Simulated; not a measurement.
# CBH5, r2SCAN: a self-consistent calculation at fixed positions

Program: an electronic-structure code (development build), plane waves with its own PAW datasets. The system is an isolated atom, molecule or cluster in a periodic box.

## Input

Lengths are in Å, energies in eV and positions fractional. Keys for the starting density, mixing and convergence are left out.

```yaml
crystal:
  lattice:
    - [13.084417, 0.0, 0.0]
    - [0.0, 12.889005, 0.0]
    - [0.0, 0.0, 11.917685]
  atoms:
    - { symbol: C, position: [0.565601203, 0.467606538, 0.487445109] }
    - { symbol: B, position: [0.455026707, 0.510987189, 0.521033995] }
    - { symbol: H, position: [0.601549307, 0.528002937, 0.433775793] }
    - { symbol: H, position: [0.557623368, 0.401086287, 0.439351387] }
    - { symbol: H, position: [0.60490381, 0.449632552, 0.566224207] }
    - { symbol: H, position: [0.39509619, 0.462818273, 0.561088557] }
    - { symbol: H, position: [0.433589609, 0.598913713, 0.49338705] }
kpoints:
  mp_grid: { grid: [1, 1, 1], shift: [0.0, 0.0, 0.0] }
magnetization:
  spin_polarized: false
scf:
  occupations: { method: cold, width: 0.0835 }
  lower_state_search: "off"
hamiltonian:
  pseudopotentials: { kind: paw }
  xc: r2scan
total_charge: 1
basis:
  ecutwfc: 500
```

## Result

- Free energy: -477.6121 eV per cell, -68.2303 eV per atom (its zero depends on the PAW datasets)
- Energy extrapolated to zero smearing: -477.6030 eV per cell
- Valence electrons: 11
- k-points at the start of the run: 1
- Spin: not polarised

Electrons near each atom are the smooth valence density's integral over a sphere (radii in Å: C 1.06, B 1.15, H 0.66). The spheres may overlap, only waves up to 11 Å⁻¹ are summed, and the values aren't ionic charges.

| Atom | Electrons |
|---|---|
| C 1 | 4.51 |
| B 2 | 3.13 |
| H 3 | 0.79 |
| H 4 | 0.90 |
| H 5 | 0.82 |
| H 6 | 0.81 |
| H 7 | 0.68 |

Long-wave Fourier components of the smooth valence density, as its integral over the cell times exp(-iG·r), in electrons:

| h k l | d, Å | Re | Im |
|---|---|---|---|
| 1 0 0 | 13.084 | -9.64 | 1.27 |
| 0 1 0 | 12.889 | -10.2 | -0.93 |
| 0 0 1 | 11.918 | -10.4 | 0.01 |
| 1 1 0 | 9.182 | 9.62 | -0.40 |
| 1 -1 0 | 9.182 | 8.30 | -2.01 |
| 1 0 1 | 8.811 | 9.61 | -1.15 |
| 1 0 -1 | 8.811 | 8.59 | -1.21 |
| 0 1 1 | 8.750 | 9.65 | 0.80 |
| 0 1 -1 | 8.750 | 9.66 | 0.90 |
| 1 1 1 | 7.274 | -9.54 | 0.36 |
| 1 1 -1 | 7.274 | -8.64 | 0.43 |
| 1 -1 1 | 7.274 | -8.34 | 1.91 |
| 1 -1 -1 | 7.274 | -7.33 | 1.80 |
| 2 0 0 | 6.542 | 6.17 | -2.07 |

This state isn't known to be the ground state.
